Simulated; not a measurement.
# AuNiN2Sr4, BLYP: a self-consistent calculation at fixed positions

Program: an electronic-structure code (development build), plane waves with its own PAW datasets. The cell is a crystal's, with a point defect. It was generated, and needn't be a real material.

## Input

Lengths are in Å, energies in eV and positions fractional. Keys for the starting density, mixing and convergence are left out.

```yaml
crystal:
  lattice:
    - [3.788632, -0.035417, 0.019807]
    - [1.983115, -9.565874, -0.162501]
    - [-0.027406, -0.095142, -5.085911]
  atoms:
    - { symbol: Au, position: [0.039876, 0.916224, 0.767322] }
    - { symbol: Ni, position: [0.950165, 0.077386, 0.23908] }
    - { symbol: "N", position: [0.806334, 0.401569, 0.753545] }
    - { symbol: "N", position: [0.204082, 0.598759, 0.259075] }
    - { symbol: Sr, position: [0.176564, 0.572022, 0.73301] }
    - { symbol: Sr, position: [0.809526, 0.429302, 0.255987] }
    - { symbol: Sr, position: [0.419659, 0.199716, 0.739509] }
    - { symbol: Sr, position: [0.629464, 0.802388, 0.268771] }
kpoints:
  mp_grid: { grid: [5, 2, 4], shift: [0.5, 0.5, 0.5] }
magnetization:
  spin_polarized: false
scf:
  occupations: { method: fermi_dirac, width: 0.0132 }
  lower_state_search: "off"
hamiltonian:
  pseudopotentials: { kind: paw }
  xc: blyp
basis:
  ecutwfc: 420
```

## Result

- Free energy: -34025.3662 eV per cell, -4253.1708 eV per atom (its zero depends on the PAW datasets)
- Energy extrapolated to zero smearing: -34025.3640 eV per cell
- Valence electrons: 87
- k-points at the start of the run: 20
- Spin: not polarised

Electrons near each atom are the smooth valence density's integral over a sphere (radii in Å: Au 1.40, Ni 1.38, N 1.02, Sr 1.40). The spheres may overlap, only waves up to 11 Å⁻¹ are summed, and the values aren't ionic charges.

| Atom | Electrons |
|---|---|
| Au 1 | 17.81 |
| Ni 2 | 17.23 |
| N 3 | 4.72 |
| N 4 | 4.73 |
| Sr 5 | 8.27 |
| Sr 6 | 8.25 |
| Sr 7 | 8.07 |
| Sr 8 | 8.09 |

Long-wave Fourier components of the smooth valence density, as its integral over the cell times exp(-iG·r), in electrons:

| h k l | d, Å | Re | Im |
|---|---|---|---|
| 0 1 0 | 9.542 | 12.4 | 0.95 |
| 0 0 1 | 5.083 | 0.33 | -0.37 |
| 0 2 0 | 4.771 | 17.5 | 0.37 |
| 0 1 1 | 4.557 | 0.20 | -1.29 |
| 0 1 -1 | 4.419 | 5.81 | 0.52 |
| 1 1 0 | 3.729 | 21.5 | 2.71 |
| 1 0 0 | 3.702 | 26.0 | 2.69 |
| 0 2 1 | 3.545 | -14.6 | -0.99 |
| 0 2 -1 | 3.416 | 17.5 | 2.71 |
| 1 2 0 | 3.282 | 11.6 | 0.02 |
| 1 -1 0 | 3.228 | 7.92 | 0.71 |
| 0 3 0 | 3.181 | -6.93 | -1.39 |
| 1 0 -1 | 3.019 | -12.2 | 2.21 |
| 1 1 -1 | 3.012 | 16.1 | 1.59 |

This state isn't known to be the ground state.
